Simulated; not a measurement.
# S8Yb4Cd2, PBE: a self-consistent calculation at fixed positions

Program: an electronic-structure code (development build), plane waves with its own PAW datasets. The cell is strained, with displaced atoms. It was generated, and needn't be a real material.

## Input

Lengths are in Å, energies in eV and positions fractional. Keys for the starting density, mixing and convergence are left out.

```yaml
crystal:
  lattice:
    - [0.257276, 5.687519, 5.673178]
    - [6.003588, 0.283744, 5.64671]
    - [6.04251, 5.699973, 0.244823]
  atoms:
    - { symbol: S, position: [0.369623, 0.37281, 0.374324] }
    - { symbol: S, position: [0.391084, 0.864449, 0.874821] }
    - { symbol: S, position: [0.373075, 0.378053, 0.870662] }
    - { symbol: S, position: [0.872103, 0.381279, 0.867459] }
    - { symbol: S, position: [0.871024, 0.384973, 0.371715] }
    - { symbol: S, position: [0.876264, 0.894428, 0.859763] }
    - { symbol: S, position: [0.387385, 0.852322, 0.374468] }
    - { symbol: S, position: [0.883405, 0.865379, 0.375217] }
    - { symbol: Yb, position: [0.620758, 0.624779, 0.631122] }
    - { symbol: Yb, position: [0.132487, 0.614358, 0.633497] }
    - { symbol: Yb, position: [0.622048, 0.6229, 0.125819] }
    - { symbol: Yb, position: [0.626912, 0.134715, 0.608226] }
    - { symbol: Cd, position: [0.982665, 0.003424, 0.009378] }
    - { symbol: Cd, position: [0.253102, 0.245138, 0.241607] }
kpoints:
  mp_grid: { grid: [3, 3, 3], shift: [0.0, 0.5, 0.5] }
magnetization:
  spin_polarized: false
scf:
  occupations: { method: fermi_dirac }
  lower_state_search: "off"
hamiltonian:
  pseudopotentials: { kind: paw }
  xc: pbe
basis:
  ecutwfc: 420
```

## Result

- Free energy: -78923.6471 eV per cell, -5637.4034 eV per atom (its zero depends on the PAW datasets)
- Energy extrapolated to zero smearing: -78923.2506 eV per cell
- Valence electrons: 184
- k-points at the start of the run: 14
- Spin: not polarised

Electrons near each atom are the smooth valence density's integral over a sphere (radii in Å: S 1.32, Yb 1.40, Cd 1.40). The spheres may overlap, only waves up to 11 Å⁻¹ are summed, and the values aren't ionic charges.

| Atom | Electrons |
|---|---|
| S 1 | 5.29 |
| S 2 | 5.31 |
| S 3 | 5.39 |
| S 4 | 5.37 |
| S 5 | 5.34 |
| S 6 | 5.27 |
| S 7 | 5.35 |
| S 8 | 5.36 |
| Yb 9 | 21.92 |
| Yb 10 | 21.93 |
| Yb 11 | 21.93 |
| Yb 12 | 21.92 |
| Cd 13 | 18.83 |
| Cd 14 | 18.79 |

Long-wave Fourier components of the smooth valence density, as its integral over the cell times exp(-iG·r), in electrons:

| h k l | d, Å | Re | Im |
|---|---|---|---|
| 1 1 1 | 6.831 | -13.1 | -12.6 |
| 1 0 0 | 6.443 | -14.5 | 13.6 |
| 0 0 1 | 6.442 | -12.2 | 11.5 |
| 0 1 0 | 6.386 | -15.0 | 10.7 |
| 0 1 1 | 5.885 | -0.57 | -2.84 |
| 1 0 1 | 5.542 | 2.60 | 0.25 |
| 1 1 0 | 5.530 | 2.55 | 1.22 |
| 1 1 2 | 4.140 | 31.2 | 2.63 |
| 1 2 1 | 4.105 | 31.5 | 3.37 |
| 2 1 1 | 4.011 | 31.2 | 5.73 |
| 1 0 -1 | 3.959 | 30.6 | -0.13 |
| 1 -1 0 | 3.937 | 31.0 | 4.17 |
| 0 1 -1 | 3.825 | 30.6 | 4.84 |
| 1 2 2 | 3.615 | 42.7 | -39.0 |

This state isn't known to be the ground state.
